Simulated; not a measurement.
# Sr2Sb4O12, PBE: a self-consistent calculation at fixed positions

Program: an electronic-structure code (development build), plane waves with its own PAW datasets. The cell is a slab in vacuum. It was generated, and needn't be a real material.

## Input

Lengths are in Å, energies in eV and positions fractional. Keys for the starting density, mixing and convergence are left out.

```yaml
crystal:
  lattice:
    - [5.293977, 0.0, 0.0]
    - [2.562505, -4.512188, 0.0]
    - [0.0, 0.0, 19.275238]
  atoms:
    - { symbol: Sr, position: [0.992988, 0.938297, 0.047217] }
    - { symbol: Sr, position: [0.991094, 0.041313, 0.33702] }
    - { symbol: Sb, position: [0.308628, 0.347474, 0.195702] }
    - { symbol: Sb, position: [0.346135, 0.276244, 0.487098] }
    - { symbol: Sb, position: [0.678925, 0.616416, 0.182412] }
    - { symbol: Sb, position: [0.676704, 0.670462, 0.48076] }
    - { symbol: O, position: [0.615993, 0.38804, 0.138072] }
    - { symbol: O, position: [0.60606, 0.433512, 0.424173] }
    - { symbol: O, position: [0.406219, 0.014544, 0.141475] }
    - { symbol: O, position: [0.392063, 0.015089, 0.436114] }
    - { symbol: O, position: [0.985976, 0.602606, 0.138204] }
    - { symbol: O, position: [0.99234, 0.61329, 0.43737] }
    - { symbol: O, position: [0.645669, 0.990908, 0.249778] }
    - { symbol: O, position: [0.595266, 0.013648, 0.545279] }
    - { symbol: O, position: [0.384313, 0.682917, 0.23832] }
    - { symbol: O, position: [0.369177, 0.658404, 0.535916] }
    - { symbol: O, position: [0.029227, 0.368794, 0.247058] }
    - { symbol: O, position: [0.980755, 0.393664, 0.541798] }
kpoints:
  mp_grid: { grid: [4, 4, 1], shift: [0.5, 0.0, 0.0] }
magnetization:
  spin_polarized: false
scf:
  occupations: { method: fermi_dirac }
  lower_state_search: "off"
hamiltonian:
  pseudopotentials: { kind: paw }
  xc: pbe
basis:
  ecutwfc: 420
```

## Result

- Free energy: -39820.9279 eV per cell, -2212.2738 eV per atom (its zero depends on the PAW datasets)
- Energy extrapolated to zero smearing: -39820.8020 eV per cell
- Valence electrons: 152
- k-points at the start of the run: 8
- Spin: not polarised

Electrons near each atom are the smooth valence density's integral over a sphere (radii in Å: Sr 1.40, Sb 1.40, O 0.95). The spheres may overlap, only waves up to 11 Å⁻¹ are summed, and the values aren't ionic charges.

| Atom | Electrons |
|---|---|
| Sr 1 | 7.89 |
| Sr 2 | 7.94 |
| Sb 3 | 14.52 |
| Sb 4 | 15.11 |
| Sb 5 | 15.39 |
| Sb 6 | 15.00 |
| O 7 | 6.06 |
| O 8 | 5.80 |
| O 9 | 5.84 |
| O 10 | 6.19 |
| O 11 | 5.95 |
| O 12 | 5.89 |
| O 13 | 5.63 |
| O 14 | 5.84 |
| O 15 | 5.83 |
| O 16 | 5.55 |
| O 17 | 5.93 |
| O 18 | 5.70 |

Long-wave Fourier components of the smooth valence density, as its integral over the cell times exp(-iG·r), in electrons:

| h k l | d, Å | Re | Im |
|---|---|---|---|
| 0 0 1 | 19.275 | -35.9 | -75.7 |
| 0 0 2 | 9.638 | 16.6 | -24.9 |
| 0 0 3 | 6.425 | -68.3 | 0.34 |
| 0 0 4 | 4.819 | 27.5 | 29.6 |
| 1 0 0 | 4.603 | -18.1 | 2.00 |
| 1 1 0 | 4.529 | -24.4 | -4.95 |
| 0 1 0 | 4.512 | -18.3 | -0.09 |
| 1 0 1 | 4.478 | 14.6 | 7.66 |
| 1 0 -1 | 4.478 | 12.8 | -6.52 |
| 1 1 1 | 4.409 | 13.4 | 14.2 |
| 1 1 -1 | 4.409 | 20.0 | -3.50 |
| 0 1 1 | 4.393 | 5.24 | 13.8 |
| 0 1 -1 | 4.393 | 8.02 | -8.50 |
| 1 0 2 | 4.154 | -3.40 | 9.45 |

This state isn't known to be the ground state.
